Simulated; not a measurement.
# Ho2Cs2Se6Zn2, PBE: a self-consistent calculation at fixed positions

Program: an electronic-structure code (development build), plane waves with its own PAW datasets. The cell matches entry 4317673 of the Crystallography Open Database, at 0.975 times its volume per atom.

## Input

Lengths are in Å, energies in eV and positions fractional. Keys for the starting density, mixing and convergence are left out.

```yaml
crystal:
  lattice:
    - [4.093022, 0.0, 0.0]
    - [2.046511, -7.840951, 0.0]
    - [0.0, 0.0, -10.806372]
  atoms:
    - { symbol: Ho, position: [0.0, 0.0, 0.0] }
    - { symbol: Ho, position: [0.0, 0.0, 0.5] }
    - { symbol: Cs, position: [0.74104, 0.51792, 0.75] }
    - { symbol: Cs, position: [0.25896, 0.48208, 0.25] }
    - { symbol: Se, position: [0.38157, 0.23686, 0.94264] }
    - { symbol: Se, position: [0.61843, 0.76314, 0.44264] }
    - { symbol: Se, position: [0.61843, 0.76314, 0.05736] }
    - { symbol: Se, position: [0.38157, 0.23686, 0.55736] }
    - { symbol: Se, position: [0.05452, 0.89096, 0.75] }
    - { symbol: Se, position: [0.94548, 0.10904, 0.25] }
    - { symbol: Zn, position: [0.45965, 0.0807, 0.75] }
    - { symbol: Zn, position: [0.54035, 0.9193, 0.25] }
kpoints:
  mp_grid: { grid: [5, 3, 2], shift: [0.5, 0.5, 0.0] }
magnetization:
  spin_polarized: false
scf:
  occupations: { method: fermi_dirac }
  lower_state_search: "off"
hamiltonian:
  pseudopotentials: { kind: paw }
  xc: pbe
basis:
  ecutwfc: 420
```

## Result

- Free energy: -73443.7933 eV per cell, -6120.3161 eV per atom (its zero depends on the PAW datasets)
- Energy extrapolated to zero smearing: -73443.0911 eV per cell
- Valence electrons: 180
- k-points at the start of the run: 16
- Spin: not polarised

Electrons near each atom are the smooth valence density's integral over a sphere (radii in Å: Ho 1.40, Cs 1.40, Se 1.40, Zn 1.40). The spheres may overlap, only waves up to 11 Å⁻¹ are summed, and the values aren't ionic charges.

| Atom | Electrons |
|---|---|
| Ho 1 | 18.94 |
| Ho 2 | 18.94 |
| Cs 3 | 6.68 |
| Cs 4 | 6.68 |
| Se 5 | 15.10 |
| Se 6 | 15.10 |
| Se 7 | 15.10 |
| Se 8 | 15.10 |
| Se 9 | 15.13 |
| Se 10 | 15.13 |
| Zn 11 | 11.40 |
| Zn 12 | 11.40 |

Long-wave Fourier components of the smooth valence density, as its integral over the cell times exp(-iG·r), in electrons:

| h k l | d, Å | Re | Im |
|---|---|---|---|
| 0 1 0 | 7.841 | 71.7 | 0.00 |
| 0 1 1 | 6.346 | 11.1 | 0.00 |
| 0 1 -1 | 6.346 | -11.1 | 0.00 |
| 0 0 2 | 5.403 | 16.6 | 0.00 |
| 0 1 2 | 4.449 | 9.05 | 0.00 |
| 0 1 -2 | 4.449 | 9.05 | 0.00 |
| 1 0 0 | 3.960 | -0.80 | 0.00 |
| 1 1 0 | 3.960 | -0.80 | 0.00 |
| 0 2 0 | 3.921 | 5.49 | 0.00 |
| 1 0 1 | 3.719 | 16.2 | 0.00 |
| 1 0 -1 | 3.719 | -16.2 | 0.00 |
| 1 1 1 | 3.719 | -16.2 | 0.00 |
| 1 1 -1 | 3.719 | 16.2 | 0.00 |
| 0 2 1 | 3.685 | -3.64 | 0.00 |

This state isn't known to be the ground state.
